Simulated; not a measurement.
# SnSe4Cu2Hg, LDA: a self-consistent calculation at fixed positions

Program: an electronic-structure code (development build), plane waves with its own PAW datasets. The cell is strained, with displaced atoms. It was generated, and needn't be a real material.

## Input

Lengths are in Å, energies in eV and positions fractional. Keys for the starting density, mixing and convergence are left out.

```yaml
crystal:
  lattice:
    - [0.007922, 5.838449, 0.028568]
    - [5.851478, 0.007922, -0.006928]
    - [2.936486, 2.895205, -5.694512]
  atoms:
    - { symbol: Sn, position: [0.509914, 0.520806, 0.993952] }
    - { symbol: Se, position: [0.397593, 0.392755, 0.740502] }
    - { symbol: Se, position: [0.576768, 0.142, 0.277684] }
    - { symbol: Se, position: [0.901269, 0.860492, 0.724223] }
    - { symbol: Se, position: [0.119986, 0.615396, 0.276444] }
    - { symbol: Cu, position: [0.756957, 0.244003, 0.491469] }
    - { symbol: Cu, position: [0.257216, 0.737322, 0.487389] }
    - { symbol: Hg, position: [0.004075, 0.013795, 0.995877] }
kpoints:
  mp_grid: { grid: [4, 4, 3], shift: [0.0, 0.5, 0.0] }
magnetization:
  spin_polarized: false
scf:
  occupations: { method: fermi_dirac }
hamiltonian:
  pseudopotentials: { kind: paw }
  xc: lda
basis:
  ecutwfc: 420
```

## Result

- Free energy: -54047.8327 eV per cell, -6755.9791 eV per atom (its zero depends on the PAW datasets)
- Energy extrapolated to zero smearing: -54047.8263 eV per cell
- Valence electrons: 136
- k-points at the start of the run: 24
- Spin: not polarised

Electrons near each atom are the smooth valence density's integral over a sphere (radii in Å: Sn 1.40, Se 1.40, Cu 1.40, Hg 1.40). The spheres may overlap, only waves up to 11 Å⁻¹ are summed, and the values aren't ionic charges.

| Atom | Electrons |
|---|---|
| Sn 1 | 12.44 |
| Se 2 | 15.10 |
| Se 3 | 15.11 |
| Se 4 | 15.11 |
| Se 5 | 15.14 |
| Cu 6 | 18.48 |
| Cu 7 | 18.67 |
| Hg 8 | 18.58 |

Long-wave Fourier components of the smooth valence density, as its integral over the cell times exp(-iG·r), in electrons:

| h k l | d, Å | Re | Im |
|---|---|---|---|
| 0 0 1 | 5.705 | -13.9 | -1.25 |
| 1 0 0 | 5.218 | 3.60 | -3.03 |
| 0 1 1 | 5.212 | 2.75 | -1.09 |
| 0 1 0 | 5.202 | 1.27 | 0.34 |
| 1 0 1 | 5.177 | 1.81 | 2.10 |
| 1 1 1 | 4.139 | -7.13 | -4.84 |
| 1 -1 0 | 4.127 | -6.56 | -3.38 |
| 1 1 0 | 3.358 | 53.2 | 43.1 |
| 1 -1 -1 | 3.358 | 54.7 | -47.8 |
| 1 1 2 | 3.342 | 49.2 | -42.8 |
| 1 -1 1 | 3.330 | 52.9 | 46.7 |
| 1 0 -1 | 3.201 | 6.69 | -1.95 |
| 0 1 2 | 3.192 | 8.97 | -1.90 |
| 0 1 -1 | 3.186 | 7.27 | -0.39 |

This state isn't known to be the ground state.
